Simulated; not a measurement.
# Ce4NiO7, r2SCAN: a self-consistent calculation at fixed positions

Program: an electronic-structure code (development build), plane waves with its own PAW datasets. The cell is a known structure type with other elements put in, at an estimated volume. It was generated, and needn't be a real material.

## Input

Lengths are in Å, energies in eV and positions fractional. Keys for the starting density, mixing and convergence are left out.

```yaml
crystal:
  lattice:
    - [0.0, 3.93833805, 0.0]
    - [6.58753504, -1.96916902, 0.0]
    - [-0.23525136, 1.96916902, -6.71265423]
  atoms:
    - { symbol: Ce, position: [0.747, 0.34, 0.846] }
    - { symbol: Ce, position: [0.253, 0.66, 0.154] }
    - { symbol: Ce, position: [0.5839, 0.7789, 0.6111] }
    - { symbol: Ce, position: [0.4161, 0.2211, 0.3889] }
    - { symbol: Ni, position: [0.0, 0.0, 0.0] }
    - { symbol: O, position: [0.5, 0.0, 0.0] }
    - { symbol: O, position: [0.3673, 0.4245, 0.6899] }
    - { symbol: O, position: [0.6327, 0.5755, 0.3101] }
    - { symbol: O, position: [0.0875, 0.2876, 0.1126] }
    - { symbol: O, position: [0.9125, 0.7124, 0.8874] }
    - { symbol: O, position: [0.7961, 0.146, 0.5538] }
    - { symbol: O, position: [0.2039, 0.854, 0.4462] }
kpoints:
  mp_grid: { grid: [5, 3, 3], shift: [0.0, 0.0, 0.0] }
magnetization:
  spin_polarized: false
scf:
  occupations: { method: gaussian, width: 0.0112 }
  lower_state_search: standard
hamiltonian:
  pseudopotentials: { kind: paw }
  xc: r2scan
basis:
  ecutwfc: 500
```

## Result

- Free energy: -36203.7148 eV per cell, -3016.9762 eV per atom (its zero depends on the PAW datasets)
- Energy extrapolated to zero smearing: -36203.7144 eV per cell
- Valence electrons: 108
- k-points at the start of the run: 23
- Spin: not polarised

Electrons near each atom are the smooth valence density's integral over a sphere (radii in Å: Ce 1.40, Ni 1.38, O 0.95). The spheres may overlap, only waves up to 11 Å⁻¹ are summed, and the values aren't ionic charges.

| Atom | Electrons |
|---|---|
| Ce 1 | 9.39 |
| Ce 2 | 9.39 |
| Ce 3 | 9.31 |
| Ce 4 | 9.31 |
| Ni 5 | 17.92 |
| O 6 | 5.69 |
| O 7 | 5.75 |
| O 8 | 5.75 |
| O 9 | 5.65 |
| O 10 | 5.65 |
| O 11 | 5.75 |
| O 12 | 5.75 |

Long-wave Fourier components of the smooth valence density, as its integral over the cell times exp(-iG·r), in electrons:

| h k l | d, Å | Re | Im |
|---|---|---|---|
| 0 0 1 | 6.713 | 12.4 | 0.00 |
| 0 1 0 | 6.583 | 9.90 | 0.00 |
| 0 1 -1 | 4.785 | 8.10 | 0.00 |
| 0 1 1 | 4.620 | 11.5 | 0.00 |
| 1 0 0 | 3.642 | 3.75 | 0.00 |
| 1 -1 1 | 3.642 | 3.75 | 0.00 |
| 1 0 1 | 3.623 | 10.4 | 0.00 |
| 1 -1 0 | 3.623 | 10.4 | 0.00 |
| 0 0 2 | 3.356 | 19.0 | 0.00 |
| 0 2 0 | 3.292 | -0.88 | 0.00 |
| 0 1 -2 | 3.034 | 30.0 | 0.00 |
| 0 2 -1 | 2.997 | 26.7 | 0.00 |
| 0 1 2 | 2.949 | 29.5 | 0.00 |
| 0 2 1 | 2.915 | 6.59 | 0.00 |

This state isn't known to be the ground state.
